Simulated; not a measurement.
# Cd2In4S8, r2SCAN: a self-consistent calculation at fixed positions

Program: an electronic-structure code (development build), plane waves with its own PAW datasets. The cell is strained, with displaced atoms. It was generated, and needn't be a real material.

## Input

Lengths are in Å, energies in eV and positions fractional. Keys for the starting density, mixing and convergence are left out.

```yaml
crystal:
  lattice:
    - [0.064165, 5.442285, 5.404526]
    - [5.408552, 0.057783, 5.410907]
    - [5.383478, 5.423592, 0.082858]
  atoms:
    - { symbol: Cd, position: [0.990246, 0.98537, 0.016282] }
    - { symbol: Cd, position: [0.232947, 0.253177, 0.263076] }
    - { symbol: In, position: [0.628969, 0.641133, 0.627581] }
    - { symbol: In, position: [0.10584, 0.63675, 0.643918] }
    - { symbol: In, position: [0.606954, 0.629976, 0.153544] }
    - { symbol: In, position: [0.625166, 0.112534, 0.625278] }
    - { symbol: S, position: [0.381797, 0.375442, 0.375284] }
    - { symbol: S, position: [0.396566, 0.880131, 0.850221] }
    - { symbol: S, position: [0.391723, 0.360777, 0.850392] }
    - { symbol: S, position: [0.876776, 0.38525, 0.874343] }
    - { symbol: S, position: [0.843243, 0.398807, 0.387152] }
    - { symbol: S, position: [0.895629, 0.858456, 0.842988] }
    - { symbol: S, position: [0.391281, 0.824414, 0.39427] }
    - { symbol: S, position: [0.869355, 0.839671, 0.416274] }
kpoints:
  mp_grid: { grid: [3, 3, 3], shift: [0.5, 0.0, 0.0] }
magnetization:
  spin_polarized: false
scf:
  occupations: { method: fermi_dirac }
  lower_state_search: "off"
hamiltonian:
  pseudopotentials: { kind: paw }
  xc: r2scan
basis:
  ecutwfc: 500
```

## Result

- Free energy: -46239.8233 eV per cell, -3302.8445 eV per atom (its zero depends on the PAW datasets)
- Energy extrapolated to zero smearing: -46239.8233 eV per cell
- Valence electrons: 140
- k-points at the start of the run: 14
- Spin: not polarised

Electrons near each atom are the smooth valence density's integral over a sphere (radii in Å: Cd 1.40, In 1.40, S 1.32). The spheres may overlap, only waves up to 11 Å⁻¹ are summed, and the values aren't ionic charges.

| Atom | Electrons |
|---|---|
| Cd 1 | 18.77 |
| Cd 2 | 18.79 |
| In 3 | 11.51 |
| In 4 | 11.58 |
| In 5 | 11.44 |
| In 6 | 11.42 |
| S 7 | 5.40 |
| S 8 | 5.45 |
| S 9 | 5.37 |
| S 10 | 5.37 |
| S 11 | 5.44 |
| S 12 | 5.52 |
| S 13 | 5.50 |
| S 14 | 5.54 |

Long-wave Fourier components of the smooth valence density, as the integral over the cell of the density times exp(-iG·r), in electrons:

| h k l | d, Å | Re | Im |
|---|---|---|---|
| 1 1 1 | 6.289 | 0.76 | 0.82 |
| 0 1 0 | 6.200 | 1.11 | 3.79 |
| 1 0 0 | 6.189 | 2.61 | 0.85 |
| 0 0 1 | 6.161 | -3.09 | -0.79 |
| 1 0 1 | 5.404 | 1.01 | -1.10 |
| 1 1 0 | 5.365 | -2.61 | 1.24 |
| 0 1 1 | 5.363 | -1.10 | 1.45 |
| 2 1 1 | 3.834 | 30.6 | 5.32 |
| 1 2 1 | 3.825 | 30.9 | -0.70 |
| 1 1 2 | 3.820 | 31.3 | -0.64 |
| 1 -1 0 | 3.793 | 30.8 | 0.46 |
| 0 1 -1 | 3.781 | 30.9 | -2.57 |
| 1 0 -1 | 3.762 | 30.9 | -0.79 |
| 2 1 2 | 3.278 | 22.7 | -27.6 |

This state isn't known to be the ground state.
